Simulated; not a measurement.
# Ba2Ti2O6, r2SCAN +U: a self-consistent calculation at fixed positions

Program: an electronic-structure code (development build), plane waves with its own PAW datasets. The cell matches entry 9014179 of the Crystallography Open Database, at 1.010 times its volume per atom.

## Input

Lengths are in Å, energies in eV and positions fractional. Keys for the starting density, mixing and convergence are left out.

```yaml
crystal:
  lattice:
    - [4.03034934, 4.01953209, 0.0]
    - [0.02161443, 4.0303092, 4.01951202]
    - [4.03034934, 0.01077711, 4.01951202]
  atoms:
    - { symbol: Ba, position: [0.0, 0.0, 0.0] }
    - { symbol: Ba, position: [0.5, 0.5, 0.5] }
    - { symbol: Ti, position: [0.2432, 0.2432, 0.2432] }
    - { symbol: Ti, position: [0.7432, 0.7432, 0.7432] }
    - { symbol: O, position: [0.00025, 0.50905, 0.50905] }
    - { symbol: O, position: [0.50025, 0.00905, 0.00905] }
    - { symbol: O, position: [0.00905, 0.50025, 0.00905] }
    - { symbol: O, position: [0.50905, 0.00025, 0.50905] }
    - { symbol: O, position: [0.00905, 0.00905, 0.50025] }
    - { symbol: O, position: [0.50905, 0.50905, 0.00025] }
kpoints:
  mp_grid: { grid: [4, 4, 4], shift: [0.5, 0.5, 0.5] }
magnetization:
  spin_polarized: true
scf:
  occupations: { method: fermi_dirac, width: 0.0137 }
hamiltonian:
  pseudopotentials: { kind: paw }
  xc: r2scan
  hubbard:
    projectors: all-electron-ortho-atomic
    sites: [{ species: Ti, l: d, u_eff: 5.77 }]
basis:
  ecutwfc: 500
```

## Result

- Free energy: -20357.9944 eV per cell, -2035.7994 eV per atom (its zero depends on the PAW datasets)
- Energy extrapolated to zero smearing: -20357.9944 eV per cell
- Valence electrons: 80
- k-points at the start of the run: 10
- Spin: collinear, with every site's spin moment under 0.01 μB

Electrons near each atom are the smooth valence density's integral over a sphere (radii in Å: Ba 1.40, Ti 1.40, O 0.95). The spheres may overlap, only waves up to 11 Å⁻¹ are summed, and the values aren't ionic charges.

| Atom | Electrons |
|---|---|
| Ba 1 | 7.44 |
| Ba 2 | 7.44 |
| Ti 3 | 11.66 |
| Ti 4 | 11.66 |
| O 5 | 5.78 |
| O 6 | 5.78 |
| O 7 | 5.78 |
| O 8 | 5.78 |
| O 9 | 5.78 |
| O 10 | 5.78 |

Long-wave Fourier components of the smooth valence density, as its integral over the cell times exp(-iG·r), in electrons:

| h k l | d, Å | Re | Im |
|---|---|---|---|
| 0 1 1 | 4.019 | -16.9 | -1.46 |
| 1 0 1 | 4.019 | -16.9 | -1.46 |
| 1 1 0 | 4.019 | -16.9 | -1.46 |
| 1 2 1 | 2.846 | 10.8 | 4.40 |
| 1 1 2 | 2.846 | 10.8 | 4.40 |
| 2 1 1 | 2.846 | 10.8 | 4.40 |
| 1 -1 0 | 2.838 | 10.8 | 0.00 |
| 0 1 -1 | 2.838 | 10.8 | 0.00 |
| 1 0 -1 | 2.838 | 10.8 | 0.00 |
| 2 2 2 | 2.327 | 14.4 | -8.07 |
| 0 2 0 | 2.319 | 14.5 | -2.70 |
| 2 0 0 | 2.319 | 14.5 | -2.70 |
| 0 0 2 | 2.319 | 14.5 | -2.70 |
| 0 2 2 | 2.010 | 29.6 | -1.27 |

This state isn't known to be the ground state.
